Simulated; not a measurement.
# Ba2Cl2B2C8, PBE: a self-consistent calculation at fixed positions

Program: an electronic-structure code (development build), plane waves with its own PAW datasets. The cell is a known structure type with other elements put in, then strained and with its atoms displaced. It was generated, and needn't be a real material.

## Input

Lengths are in Å, energies in eV and positions fractional. Keys for the starting density, mixing and convergence are left out.

```yaml
crystal:
  lattice:
    - [4.95362, -0.0097, -0.008851]
    - [-0.017349, 8.918063, -0.074902]
    - [-0.008015, -0.03792, 4.554133]
  atoms:
    - { symbol: Ba, position: [0.998862, 0.702179, 0.971116] }
    - { symbol: Ba, position: [0.500272, 0.298063, 0.485993] }
    - { symbol: Cl, position: [0.50544, 0.517733, 0.979894] }
    - { symbol: Cl, position: [0.001022, 0.482837, 0.480618] }
    - { symbol: B, position: [0.492971, 0.86543, 0.394773] }
    - { symbol: B, position: [0.996141, 0.130829, 0.898542] }
    - { symbol: C, position: [0.496337, 0.856716, 0.100798] }
    - { symbol: C, position: [0.997125, 0.14196, 0.610422] }
    - { symbol: C, position: [0.279687, 0.802377, 0.471749] }
    - { symbol: C, position: [0.221588, 0.204698, 0.965772] }
    - { symbol: C, position: [0.719431, 0.79974, 0.469526] }
    - { symbol: C, position: [0.780139, 0.200998, 0.966285] }
    - { symbol: C, position: [0.497793, 0.012001, 0.480038] }
    - { symbol: C, position: [0.993885, 0.990837, 0.976274] }
kpoints:
  mp_grid: { grid: [4, 2, 4], shift: [0.0, 0.0, 0.5] }
magnetization:
  spin_polarized: false
scf:
  occupations: { method: fermi_dirac }
  lower_state_search: "off"
hamiltonian:
  pseudopotentials: { kind: paw }
  xc: pbe
basis:
  ecutwfc: 420
```

## Result

- Free energy: -16344.8062 eV per cell, -1167.4862 eV per atom (its zero depends on the PAW datasets)
- Energy extrapolated to zero smearing: -16344.7929 eV per cell
- Valence electrons: 72
- k-points at the start of the run: 16
- Spin: not polarised

Electrons near each atom are the smooth valence density's integral over a sphere (radii in Å: Ba 1.40, Cl 1.28, B 1.15, C 1.06). The spheres may overlap, only waves up to 11 Å⁻¹ are summed, and the values aren't ionic charges.

| Atom | Electrons |
|---|---|
| Ba 1 | 7.50 |
| Ba 2 | 7.51 |
| Cl 3 | 6.26 |
| Cl 4 | 6.26 |
| B 5 | 6.14 |
| B 6 | 6.22 |
| C 7 | 3.70 |
| C 8 | 3.77 |
| C 9 | 3.86 |
| C 10 | 3.73 |
| C 11 | 3.74 |
| C 12 | 3.82 |
| C 13 | 3.66 |
| C 14 | 3.74 |

Long-wave Fourier components of the smooth valence density, as its integral over the cell times exp(-iG·r), in electrons:

| h k l | d, Å | Re | Im |
|---|---|---|---|
| 0 1 0 | 8.917 | 2.27 | -0.04 |
| 1 0 0 | 4.954 | -0.02 | 0.22 |
| 0 0 1 | 4.554 | 0.01 | 0.94 |
| 0 2 0 | 4.458 | -5.41 | 0.09 |
| 1 -1 0 | 4.338 | -0.07 | -0.55 |
| 1 1 0 | 4.323 | 0.17 | 0.33 |
| 0 1 -1 | 4.083 | -5.10 | 1.89 |
| 0 1 1 | 4.028 | 5.03 | 1.86 |
| 1 0 -1 | 3.358 | 5.72 | -5.85 |
| 1 0 1 | 3.346 | 5.39 | 6.55 |
| 1 -2 0 | 3.320 | -0.28 | 11.7 |
| 1 2 0 | 3.307 | 0.56 | -11.3 |
| 0 2 -1 | 3.213 | -6.68 | -9.30 |
| 0 2 1 | 3.159 | 6.46 | -9.69 |

This state isn't known to be the ground state.
